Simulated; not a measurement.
# O10Sr2CsTa3, r2SCAN: a self-consistent calculation at fixed positions

Program: an electronic-structure code (development build), plane waves with its own PAW datasets. The cell is strained, with displaced atoms. It was generated, and needn't be a real material.

## Input

Lengths are in Å, energies in eV and positions fractional. Keys for the starting density, mixing and convergence are left out.

```yaml
crystal:
  lattice:
    - [3.9229917, -0.00338276, 0.02985095]
    - [-0.00338276, 3.93012881, -0.02858863]
    - [0.11894365, -0.11391384, 15.70674255]
  atoms:
    - { symbol: O, position: [0.01921337, 0.49600748, 0.25494484] }
    - { symbol: O, position: [0.49439277, 0.99666074, 0.25970102] }
    - { symbol: O, position: [0.00213678, 0.49878662, 0.742725] }
    - { symbol: O, position: [0.50215596, 0.99994082, 0.74173299] }
    - { symbol: Sr, position: [0.50942, 0.50884284, 0.14632321] }
    - { symbol: Sr, position: [0.50185955, 0.49208537, 0.8561832] }
    - { symbol: O, position: [0.99720943, 0.9833825, 0.40030442] }
    - { symbol: O, position: [0.01381126, 0.01090098, 0.60471386] }
    - { symbol: Cs, position: [0.51098571, 0.49946044, 0.5012598] }
    - { symbol: Ta, position: [0.99254435, 0.9882734, 0.28155554] }
    - { symbol: Ta, position: [0.01120138, 0.01354992, 0.71576944] }
    - { symbol: O, position: [0.99431277, 0.00235694, 0.12746773] }
    - { symbol: O, position: [0.0110832, 0.00230998, 0.87064147] }
    - { symbol: O, position: [0.99872171, 0.49586766, 0.00032066] }
    - { symbol: O, position: [0.49122669, 0.00460405, 0.99855649] }
    - { symbol: Ta, position: [0.00616433, 0.9967318, 0.00141622] }
kpoints:
  mp_grid: { grid: [5, 5, 2], shift: [0.0, 0.0, 0.5] }
magnetization:
  spin_polarized: false
scf:
  occupations: { method: fermi_dirac, width: 0.0148 }
  lower_state_search: "off"
hamiltonian:
  pseudopotentials: { kind: paw }
  xc: r2scan
basis:
  ecutwfc: 500
```

## Result

- Free energy: -48339.5573 eV per cell, -3021.2223 eV per atom (its zero depends on the PAW datasets)
- Energy extrapolated to zero smearing: -48339.5573 eV per cell
- Valence electrons: 128
- k-points at the start of the run: 25
- Spin: not polarised

Electrons near each atom are the smooth valence density's integral over a sphere (radii in Å: O 0.95, Sr 1.40, Cs 1.40, Ta 1.40). The spheres may overlap, only waves up to 11 Å⁻¹ are summed, and the values aren't ionic charges.

| Atom | Electrons |
|---|---|
| O 1 | 5.83 |
| O 2 | 5.83 |
| O 3 | 5.82 |
| O 4 | 5.83 |
| Sr 5 | 8.04 |
| Sr 6 | 8.02 |
| O 7 | 5.67 |
| O 8 | 5.80 |
| Cs 9 | 6.69 |
| Ta 10 | 11.77 |
| Ta 11 | 12.10 |
| O 12 | 5.75 |
| O 13 | 5.72 |
| O 14 | 5.85 |
| O 15 | 5.86 |
| Ta 16 | 11.96 |

Long-wave Fourier components of the smooth valence density, as the integral over the cell of the density times exp(-iG·r), in electrons:

| h k l | d, Å | Re | Im |
|---|---|---|---|
| 0 0 1 | 15.704 | 20.0 | 0.10 |
| 0 0 2 | 7.852 | -15.1 | -0.66 |
| 0 0 3 | 5.235 | 11.4 | 0.22 |
| 0 1 0 | 3.930 | 28.7 | -0.22 |
| 0 0 4 | 3.926 | 24.8 | 0.87 |
| 1 0 0 | 3.923 | 28.7 | -1.38 |
| 0 1 -1 | 3.825 | -1.65 | -0.50 |
| 1 0 1 | 3.819 | 2.08 | -0.33 |
| 0 1 1 | 3.799 | 2.96 | -0.14 |
| 1 0 -1 | 3.792 | -0.07 | -0.41 |
| 0 1 -2 | 3.535 | -4.22 | 0.17 |
| 1 0 2 | 3.531 | -4.99 | -0.29 |
| 0 1 2 | 3.494 | -5.64 | -0.04 |
| 1 0 -2 | 3.488 | -4.90 | 1.28 |

This state isn't known to be the ground state.
